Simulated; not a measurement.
# F12Au2O4Sc3Ag3Sn3, r2SCAN: a self-consistent calculation at fixed positions

Program: an electronic-structure code (development build), plane waves with its own PAW datasets. The cell is a stack of two films. It was generated, and needn't be a real material.

## Input

Lengths are in Å, energies in eV and positions fractional. Keys for the starting density, mixing and convergence are left out.

```yaml
crystal:
  lattice:
    - [6.733714, 0.011487, 0.038863]
    - [0.009494, -4.548729, 0.023622]
    - [0.07221, -0.066412, 13.151313]
  atoms:
    - { symbol: F, position: [0.736805, 0.940824, 0.230468] }
    - { symbol: F, position: [0.236773, 0.738438, 0.510511] }
    - { symbol: F, position: [0.339535, 0.043006, 0.2366] }
    - { symbol: F, position: [0.843257, 0.847678, 0.502596] }
    - { symbol: Au, position: [0.76916, 0.083357, 0.101447] }
    - { symbol: Au, position: [0.28299, 0.890172, 0.373634] }
    - { symbol: F, position: [0.612756, 0.381157, 0.14181] }
    - { symbol: F, position: [0.124076, 0.179295, 0.408823] }
    - { symbol: F, position: [0.932327, 0.807848, 0.061542] }
    - { symbol: F, position: [0.436278, 0.611717, 0.337983] }
    - { symbol: O, position: [0.255387, 0.676032, 0.075043] }
    - { symbol: O, position: [0.770678, 0.487246, 0.347017] }
    - { symbol: O, position: [0.276552, 0.513754, 0.125081] }
    - { symbol: O, position: [0.794302, 0.300883, 0.392942] }
    - { symbol: F, position: [0.577423, 0.900109, 0.032815] }
    - { symbol: F, position: [0.07828, 0.716209, 0.309891] }
    - { symbol: F, position: [0.98174, 0.283236, 0.167259] }
    - { symbol: F, position: [0.487842, 0.102754, 0.435181] }
    - { symbol: Sc, position: [0.624351, 0.453213, 0.681432] }
    - { symbol: Sc, position: [0.78603, 0.468246, 0.925236] }
    - { symbol: Sc, position: [0.123072, 0.465417, 0.738201] }
    - { symbol: Ag, position: [0.468677, 0.961037, 0.821351] }
    - { symbol: Ag, position: [0.100979, 0.962279, 0.93406] }
    - { symbol: Ag, position: [0.971732, 0.951694, 0.601792] }
    - { symbol: Sn, position: [0.847251, 0.962474, 0.787802] }
    - { symbol: Sn, position: [0.346263, 0.968026, 0.635713] }
    - { symbol: Sn, position: [0.356498, 0.447931, 0.930862] }
kpoints:
  mp_grid: { grid: [3, 4, 2], shift: [0.5, 0.5, 0.0] }
magnetization:
  spin_polarized: false
scf:
  occupations: { method: fermi_dirac, width: 0.0189 }
  lower_state_search: "off"
hamiltonian:
  pseudopotentials: { kind: paw }
  xc: r2scan
basis:
  ecutwfc: 500
```

## Result

- Free energy: -85628.6930 eV per cell, -3171.4331 eV per atom (its zero depends on the PAW datasets)
- Energy extrapolated to zero smearing: -85628.6767 eV per cell
- Valence electrons: 278
- k-points at the start of the run: 12
- Spin: not polarised

Electrons near each atom are the smooth valence density's integral over a sphere (radii in Å: F 0.96, Au 1.40, O 0.95, Sc 1.40, Ag 1.40, Sn 1.40). The spheres may overlap, only waves up to 11 Å⁻¹ are summed, and the values aren't ionic charges.

| Atom | Electrons |
|---|---|
| F 1 | 6.83 |
| F 2 | 6.79 |
| F 3 | 6.66 |
| F 4 | 6.96 |
| Au 5 | 19.71 |
| Au 6 | 19.79 |
| F 7 | 6.80 |
| F 8 | 6.87 |
| F 9 | 6.93 |
| F 10 | 6.92 |
| O 11 | 6.84 |
| O 12 | 6.42 |
| O 13 | 6.77 |
| O 14 | 6.44 |
| F 15 | 6.84 |
| F 16 | 6.77 |
| F 17 | 6.71 |
| F 18 | 6.75 |
| Sc 19 | 9.37 |
| Sc 20 | 9.42 |
| Sc 21 | 9.46 |
| Ag 22 | 18.31 |
| Ag 23 | 18.24 |
| Ag 24 | 19.23 |
| Sn 25 | 12.63 |
| Sn 26 | 12.47 |
| Sn 27 | 12.40 |

Long-wave Fourier components of the smooth valence density, as its integral over the cell times exp(-iG·r), in electrons:

| h k l | d, Å | Re | Im |
|---|---|---|---|
| 0 0 1 | 13.150 | 14.4 | 2.12 |
| 1 0 0 | 6.733 | 7.97 | -10.9 |
| 0 0 2 | 6.575 | 3.57 | 11.1 |
| 1 0 1 | 6.021 | -2.04 | 20.4 |
| 1 0 -1 | 5.966 | -7.01 | 16.4 |
| 1 0 2 | 4.731 | 43.2 | -19.8 |
| 1 0 -2 | 4.678 | -15.0 | 8.89 |
| 0 1 0 | 4.549 | 60.9 | 21.0 |
| 0 0 3 | 4.383 | 10.6 | -15.1 |
| 0 1 1 | 4.312 | -14.8 | -0.93 |
| 0 1 -1 | 4.285 | -4.37 | -21.5 |
| 1 1 0 | 3.770 | 35.5 | 4.41 |
| 1 -1 0 | 3.769 | -10.5 | -7.79 |
| 0 1 2 | 3.759 | -0.84 | 5.71 |

This state isn't known to be the ground state.
